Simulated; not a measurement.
# RbZn4As3, PBE: a self-consistent calculation at fixed positions

Program: an electronic-structure code (development build), plane waves with its own PAW datasets. The cell is a known structure type with other elements put in, then strained and with its atoms displaced. It was generated, and needn't be a real material.

## Input

Lengths are in Å, energies in eV and positions fractional. Keys for the starting density, mixing and convergence are left out.

```yaml
crystal:
  lattice:
    - [4.07561, -0.01964, -0.001092]
    - [-0.01964, 4.03726, 0.004038]
    - [-0.002762, 0.010215, 10.220055]
  atoms:
    - { symbol: Rb, position: [0.012105, 0.07486, 0.500401] }
    - { symbol: Zn, position: [0.035436, 0.487505, 0.167378] }
    - { symbol: Zn, position: [0.476916, 0.008218, 0.13309] }
    - { symbol: Zn, position: [0.045841, 0.478692, 0.841156] }
    - { symbol: Zn, position: [0.535463, 0.021531, 0.844819] }
    - { symbol: As, position: [0.46406, 0.549698, 0.281603] }
    - { symbol: As, position: [0.495261, 0.500461, 0.716667] }
    - { symbol: As, position: [0.073817, 0.990935, 0.982677] }
kpoints:
  mp_grid: { grid: [5, 5, 2], shift: [0.5, 0.0, 0.5] }
magnetization:
  spin_polarized: false
scf:
  occupations: { method: fermi_dirac }
  lower_state_search: "off"
hamiltonian:
  pseudopotentials: { kind: paw }
  xc: pbe
basis:
  ecutwfc: 420
```

## Result

- Free energy: -31112.3982 eV per cell, -3889.0498 eV per atom (its zero depends on the PAW datasets)
- Energy extrapolated to zero smearing: -31112.3951 eV per cell
- Valence electrons: 102
- k-points at the start of the run: 25
- Spin: not polarised

Electrons near each atom are the smooth valence density's integral over a sphere (radii in Å: Rb 1.40, Zn 1.40, As 1.40). The spheres may overlap, only waves up to 11 Å⁻¹ are summed, and the values aren't ionic charges.

| Atom | Electrons |
|---|---|
| Rb 1 | 7.47 |
| Zn 2 | 11.52 |
| Zn 3 | 11.48 |
| Zn 4 | 11.60 |
| Zn 5 | 11.56 |
| As 6 | 14.39 |
| As 7 | 14.36 |
| As 8 | 14.45 |

Long-wave Fourier components of the smooth valence density, as its integral over the cell times exp(-iG·r), in electrons:

| h k l | d, Å | Re | Im |
|---|---|---|---|
| 0 0 1 | 10.220 | 26.4 | 2.24 |
| 0 0 2 | 5.110 | -19.1 | 2.31 |
| 1 0 0 | 4.075 | -7.70 | -13.0 |
| 0 1 0 | 4.037 | -6.45 | -2.03 |
| 1 0 -1 | 3.786 | 11.6 | -6.20 |
| 1 0 1 | 3.785 | 3.72 | -6.60 |
| 0 1 1 | 3.757 | 17.6 | 2.03 |
| 0 1 -1 | 3.752 | 8.60 | -1.47 |
| 0 0 3 | 3.407 | -15.7 | 1.82 |
| 1 0 -2 | 3.187 | 29.6 | -4.36 |
| 1 0 2 | 3.185 | 28.3 | 2.26 |
| 0 1 2 | 3.171 | 36.5 | -1.51 |
| 0 1 -2 | 3.165 | 37.0 | -4.73 |
| 1 -1 0 | 2.882 | -1.14 | 6.92 |

This state isn't known to be the ground state.
